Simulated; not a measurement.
# La, PBE: a self-consistent calculation at fixed positions

Program: an electronic-structure code (development build), plane waves with its own PAW datasets. The cell is a known structure type with other elements put in, at an estimated volume. It was generated, and needn't be a real material.

## Input

Lengths are in Å, energies in eV and positions fractional. Keys for the starting density, mixing and convergence are left out.

```yaml
crystal:
  lattice:
    - [-2.041717, 2.041717, 2.041717]
    - [2.041717, -2.041717, 2.041717]
    - [2.041717, 2.041717, -2.041717]
  atoms:
    - { symbol: La, position: [0.0, 0.0, 0.0] }
kpoints:
  mp_grid: { grid: [6, 6, 6], shift: [0.5, 0.5, 0.5] }
magnetization:
  spin_polarized: false
scf:
  occupations: { method: gaussian, width: 0.0829 }
  lower_state_search: "off"
hamiltonian:
  pseudopotentials: { kind: paw }
  xc: pbe
basis:
  ecutwfc: 420
```

## Result

- Free energy: -6249.9819 eV per cell, -6249.9819 eV per atom (its zero depends on the PAW datasets)
- Energy extrapolated to zero smearing: -6249.9764 eV per cell
- Valence electrons: 11
- k-points at the start of the run: 14
- Spin: not polarised

Electrons near each atom are the smooth valence density's integral over a sphere (radii in Å: La 1.40). The spheres may overlap, only waves up to 11 Å⁻¹ are summed, and the values aren't ionic charges.

| Atom | Electrons |
|---|---|
| La 1 | 8.33 |

Long-wave Fourier components of the smooth valence density, as its integral over the cell times exp(-iG·r), in electrons:

| h k l | d, Å | Re | Im |
|---|---|---|---|
| 0 0 1 | 2.887 | 3.68 | 0.00 |
| 0 1 0 | 2.887 | 3.68 | 0.00 |
| 0 1 -1 | 2.887 | 3.68 | 0.00 |
| 1 0 0 | 2.887 | 3.68 | 0.00 |
| 1 0 -1 | 2.887 | 3.68 | 0.00 |
| 1 -1 0 | 2.887 | 3.68 | 0.00 |
| 1 1 -1 | 2.042 | 1.57 | 0.00 |
| 1 -1 1 | 2.042 | 1.57 | 0.00 |
| 1 -1 -1 | 2.042 | 1.57 | 0.00 |
| 2 -1 -1 | 1.667 | 0.48 | 0.00 |
| 0 1 1 | 1.667 | 0.48 | 0.00 |
| 0 1 -2 | 1.667 | 0.48 | 0.00 |
| 1 0 1 | 1.667 | 0.48 | 0.00 |
| 1 0 -2 | 1.667 | 0.48 | 0.00 |

This state isn't known to be the ground state.
